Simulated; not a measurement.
# CsCl, r2SCAN: a self-consistent calculation at fixed positions

Program: an electronic-structure code (development build), plane waves with its own PAW datasets. The cell is a known structure type with other elements put in, at an estimated volume. It was generated, and needn't be a real material.

## Input

Lengths are in Å, energies in eV and positions fractional. Keys for the starting density, mixing and convergence are left out.

```yaml
crystal:
  lattice:
    - [0.0, 3.386722, 3.386722]
    - [3.386722, 0.0, 3.386722]
    - [3.386722, 3.386722, 0.0]
  atoms:
    - { symbol: Cs, position: [0.0, 0.0, 0.0] }
    - { symbol: Cl, position: [0.5, 0.5, 0.5] }
kpoints:
  mp_grid: { grid: [5, 5, 5], shift: [0.0, 0.0, 0.0] }
magnetization:
  spin_polarized: false
scf:
  occupations: { method: fermi_dirac, width: 0.1467 }
  lower_state_search: "off"
hamiltonian:
  pseudopotentials: { kind: paw }
  xc: r2scan
basis:
  ecutwfc: 500
```

## Result

- Free energy: -6773.8865 eV per cell, -3386.9432 eV per atom (its zero depends on the PAW datasets)
- Energy extrapolated to zero smearing: -6773.8865 eV per cell
- Valence electrons: 16
- k-points at the start of the run: 10
- Spin: not polarised

Electrons near each atom are the smooth valence density's integral over a sphere (radii in Å: Cs 1.40, Cl 1.28). The spheres may overlap, only waves up to 11 Å⁻¹ are summed, and the values aren't ionic charges.

| Atom | Electrons |
|---|---|
| Cs 1 | 6.70 |
| Cl 2 | 6.24 |

Long-wave Fourier components of the smooth valence density, as its integral over the cell times exp(-iG·r), in electrons:

| h k l | d, Å | Re | Im |
|---|---|---|---|
| 0 0 1 | 3.911 | -0.27 | 0.00 |
| 0 1 0 | 3.911 | -0.27 | 0.00 |
| 1 0 0 | 3.911 | -0.27 | 0.00 |
| 1 1 1 | 3.911 | -0.27 | 0.00 |
| 0 1 1 | 3.387 | 7.95 | 0.00 |
| 1 0 1 | 3.387 | 7.95 | 0.00 |
| 1 1 0 | 3.387 | 7.95 | 0.00 |
| 0 1 -1 | 2.395 | 3.89 | 0.00 |
| 1 0 -1 | 2.395 | 3.89 | 0.00 |
| 1 1 2 | 2.395 | 3.89 | 0.00 |
| 1 2 1 | 2.395 | 3.89 | 0.00 |
| 1 -1 0 | 2.395 | 3.89 | 0.00 |
| 2 1 1 | 2.395 | 3.89 | 0.00 |
| 0 1 2 | 2.042 | -0.72 | 0.00 |

This state isn't known to be the ground state.
